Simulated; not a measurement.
# Au2Cu2Se10Rb2, PBE: a self-consistent calculation at fixed positions

Program: an electronic-structure code (development build), plane waves with its own PAW datasets. The cell is a known structure type with other elements put in, then strained and with its atoms displaced. It was generated, and needn't be a real material.

## Input

Lengths are in Å, energies in eV and positions fractional. Keys for the starting density, mixing and convergence are left out.

```yaml
crystal:
  lattice:
    - [6.349702, 0.047503, -0.016022]
    - [0.055206, 7.301607, 0.038888]
    - [-1.964816, 0.032493, 8.900825]
  atoms:
    - { symbol: Au, position: [0.503408, 0.002956, 0.52778] }
    - { symbol: Au, position: [0.513323, 0.493968, 0.498594] }
    - { symbol: Cu, position: [0.106727, 0.262899, 0.632403] }
    - { symbol: Cu, position: [0.874238, 0.744641, 0.386345] }
    - { symbol: Se, position: [0.722546, 0.241997, 0.628116] }
    - { symbol: Se, position: [0.290342, 0.757611, 0.362262] }
    - { symbol: Se, position: [0.701691, 0.238472, 0.908747] }
    - { symbol: Se, position: [0.28567, 0.734217, 0.121612] }
    - { symbol: Se, position: [0.047246, 0.74439, 0.650098] }
    - { symbol: Se, position: [0.957844, 0.244536, 0.344679] }
    - { symbol: Se, position: [0.306687, 0.00406, 0.71452] }
    - { symbol: Se, position: [0.709103, 0.471231, 0.290113] }
    - { symbol: Se, position: [0.688723, 0.01716, 0.28751] }
    - { symbol: Se, position: [0.314951, 0.517219, 0.711398] }
    - { symbol: Rb, position: [0.248355, 0.272063, 0.051359] }
    - { symbol: Rb, position: [0.734108, 0.737965, 0.954667] }
kpoints:
  mp_grid: { grid: [3, 3, 2], shift: [0.0, 0.5, 0.0] }
magnetization:
  spin_polarized: false
scf:
  occupations: { method: fermi_dirac }
  lower_state_search: "off"
hamiltonian:
  pseudopotentials: { kind: paw }
  xc: pbe
basis:
  ecutwfc: 420
```

## Result

- Free energy: -100777.2326 eV per cell, -6298.5770 eV per atom (its zero depends on the PAW datasets)
- Energy extrapolated to zero smearing: -100777.1074 eV per cell
- Valence electrons: 254
- k-points at the start of the run: 10
- Spin: not polarised

Electrons near each atom are the smooth valence density's integral over a sphere (radii in Å: Au 1.40, Cu 1.40, Se 1.40, Rb 1.40). The spheres may overlap, only waves up to 11 Å⁻¹ are summed, and the values aren't ionic charges.

| Atom | Electrons |
|---|---|
| Au 1 | 18.11 |
| Au 2 | 18.02 |
| Cu 3 | 18.72 |
| Cu 4 | 18.61 |
| Se 5 | 15.29 |
| Se 6 | 15.26 |
| Se 7 | 14.84 |
| Se 8 | 15.12 |
| Se 9 | 15.04 |
| Se 10 | 15.13 |
| Se 11 | 15.19 |
| Se 12 | 15.20 |
| Se 13 | 15.01 |
| Se 14 | 15.12 |
| Rb 15 | 7.45 |
| Rb 16 | 7.45 |

Long-wave Fourier components of the smooth valence density, as its integral over the cell times exp(-iG·r), in electrons:

| h k l | d, Å | Re | Im |
|---|---|---|---|
| 0 0 1 | 8.896 | -74.6 | 1.15 |
| 0 1 0 | 7.301 | -2.37 | -3.96 |
| 1 0 0 | 6.196 | -13.6 | 3.43 |
| 1 0 -1 | 5.701 | -32.0 | -1.17 |
| 0 1 1 | 5.673 | 30.1 | 1.93 |
| 0 1 -1 | 5.614 | -30.8 | -4.37 |
| 1 1 0 | 4.764 | 26.6 | 1.19 |
| 1 -1 0 | 4.685 | -32.1 | 2.21 |
| 1 0 1 | 4.633 | 30.8 | -4.76 |
| 1 1 -1 | 4.513 | 14.0 | 8.91 |
| 1 -1 -1 | 4.474 | -9.63 | 0.73 |
| 0 0 2 | 4.448 | -12.2 | -6.49 |
| 1 0 -2 | 4.057 | 33.6 | 8.31 |
| 1 1 1 | 3.944 | -6.67 | -3.88 |

This state isn't known to be the ground state.
